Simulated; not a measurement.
# OCH4, r2SCAN: a self-consistent calculation at fixed positions

Program: an electronic-structure code (development build), plane waves with its own PAW datasets. The system is an isolated atom, molecule or cluster in a periodic box.

## Input

Lengths are in Å, energies in eV and positions fractional. Keys for the starting density, mixing and convergence are left out.

```yaml
crystal:
  lattice:
    - [13.221018, 0.0, 0.0]
    - [0.0, 13.306527, 0.0]
    - [0.0, 0.0, 12.814909]
  atoms:
    - { symbol: O, position: [0.511807744, 0.447096274, 0.563006546] }
    - { symbol: C, position: [0.491692153, 0.524101731, 0.498717218] }
    - { symbol: H, position: [0.576429613, 0.420848477, 0.552073046] }
    - { symbol: H, position: [0.423570387, 0.577006636, 0.543516875] }
    - { symbol: H, position: [0.544625789, 0.579151523, 0.49253838] }
    - { symbol: H, position: [0.453439001, 0.506725733, 0.436993454] }
kpoints:
  mp_grid: { grid: [1, 1, 1], shift: [0.0, 0.0, 0.0] }
magnetization:
  spin_polarized: false
scf:
  occupations: { method: fermi_dirac, width: 0.0101 }
  lower_state_search: "off"
hamiltonian:
  pseudopotentials: { kind: paw }
  xc: r2scan
basis:
  ecutwfc: 500
```

## Result

- Free energy: -882.7642 eV per cell, -147.1274 eV per atom (its zero depends on the PAW datasets)
- Energy extrapolated to zero smearing: -882.7642 eV per cell
- Valence electrons: 14
- k-points at the start of the run: 1
- Spin: not polarised

Electrons near each atom are the smooth valence density's integral over a sphere (radii in Å: O 0.95, C 1.06, H 0.66). The spheres may overlap, only waves up to 11 Å⁻¹ are summed, and the values aren't ionic charges.

| Atom | Electrons |
|---|---|
| O 1 | 6.11 |
| C 2 | 5.04 |
| H 3 | 1.15 |
| H 4 | 0.71 |
| H 5 | 0.99 |
| H 6 | 1.07 |

Long-wave Fourier components of the smooth valence density, as its integral over the cell times exp(-iG·r), in electrons:

| h k l | d, Å | Re | Im |
|---|---|---|---|
| 0 1 0 | 13.306 | -13.0 | -0.86 |
| 1 0 0 | 13.221 | -13.4 | 0.11 |
| 0 0 1 | 12.815 | -13.0 | 2.48 |
| 1 1 0 | 9.379 | 12.9 | 0.81 |
| 1 -1 0 | 9.379 | 12.0 | -0.96 |
| 0 1 1 | 9.230 | 12.9 | -1.56 |
| 0 1 -1 | 9.230 | 11.3 | 2.94 |
| 1 0 1 | 9.202 | 12.2 | -2.48 |
| 1 0 -1 | 9.202 | 12.7 | 2.30 |
| 1 1 1 | 7.568 | -12.5 | 1.66 |
| 1 1 -1 | 7.568 | -11.4 | -2.98 |
| 1 -1 1 | 7.568 | -10.2 | 2.80 |
| 1 -1 -1 | 7.568 | -12.2 | -1.24 |
| 0 2 0 | 6.653 | 10.3 | 1.58 |

This state isn't known to be the ground state.
